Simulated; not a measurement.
# Sb2Na2Ti2N, a composed functional: a self-consistent calculation at fixed positions

Program: an electronic-structure code (development build), plane waves with its own PAW datasets. The cell is a crystal's, with a point defect. It was generated, and needn't be a real material.

## Input

Lengths are in Å, energies in eV and positions fractional. Keys for the starting density, mixing and convergence are left out.

```yaml
crystal:
  lattice:
    - [-0.034534, 4.120721, 0.0094]
    - [4.077913, -0.034534, -0.017932]
    - [2.05744, 2.024353, -8.078242]
  atoms:
    - { symbol: Sb, position: [0.116785, 0.109536, 0.764172] }
    - { symbol: Sb, position: [0.880621, 0.882877, 0.239244] }
    - { symbol: Na, position: [0.317695, 0.317752, 0.363964] }
    - { symbol: Na, position: [0.683129, 0.681612, 0.636763] }
    - { symbol: Ti, position: [0.500591, 0.010414, 0.992597] }
    - { symbol: Ti, position: [0.009785, 0.493533, 0.001517] }
    - { symbol: "N", position: [0.504298, 0.497718, 0.00084] }
kpoints:
  mp_grid: { grid: [3, 3, 1], shift: [0, 0, 0] }
magnetization:
  spin_polarized: false
scf:
  occupations: { method: fermi_dirac }
hamiltonian:
  pseudopotentials: { kind: paw }
  xc:
    exchange: hjs_pbesol
    correlation: pbesol
    exx: { coeff: 0.284, omega: 0.255 }
basis:
  ecutwfc: 420
```

## Result

The hybrid ran on the mesh above. Its free energy and density were then corrected to a 5×5×3 mesh, by adding the change that a PBEsol run showed between the two meshes.

- Free energy: -21181.3961 eV per cell, -3025.9137 eV per atom (its zero depends on the PAW datasets)
- Valence electrons: 77
- k-points at the start of the run: 5
- Spin: not polarised

Electrons near each atom are the smooth valence density's integral over a sphere (radii in Å: Sb 1.40, Na 1.40, Ti 1.40, N 1.02). The spheres may overlap, only waves up to 11 Å⁻¹ are summed, and the values aren't ionic charges.

| Atom | Electrons |
|---|---|
| Sb 1 | 13.37 |
| Sb 2 | 13.33 |
| Na 3 | 8.32 |
| Na 4 | 8.32 |
| Ti 5 | 11.22 |
| Ti 6 | 11.19 |
| N 7 | 4.96 |

Long-wave Fourier components of the smooth valence density, as its integral over the cell times exp(-iG·r), in electrons:

| h k l | d, Å | Re | Im |
|---|---|---|---|
| 0 0 1 | 8.074 | 17.9 | 0.38 |
| 0 0 2 | 4.037 | -2.25 | 1.09 |
| 1 0 0 | 3.997 | 5.96 | -0.26 |
| 1 0 1 | 3.988 | 5.66 | -0.88 |
| 0 1 1 | 3.962 | 5.24 | -0.27 |
| 0 1 0 | 3.945 | 6.22 | -0.61 |
| 1 0 -1 | 3.279 | -2.32 | -0.17 |
| 1 0 2 | 3.265 | -2.37 | -1.11 |
| 0 1 2 | 3.264 | -2.84 | -0.03 |
| 0 1 -1 | 3.236 | -1.78 | -1.66 |
| 1 -1 0 | 2.923 | 19.9 | -0.19 |
| 1 1 1 | 2.874 | 19.7 | 0.65 |
| 1 -1 -1 | 2.757 | -17.9 | 0.41 |
| 1 -1 1 | 2.740 | -16.7 | -0.11 |

This state isn't known to be the ground state.
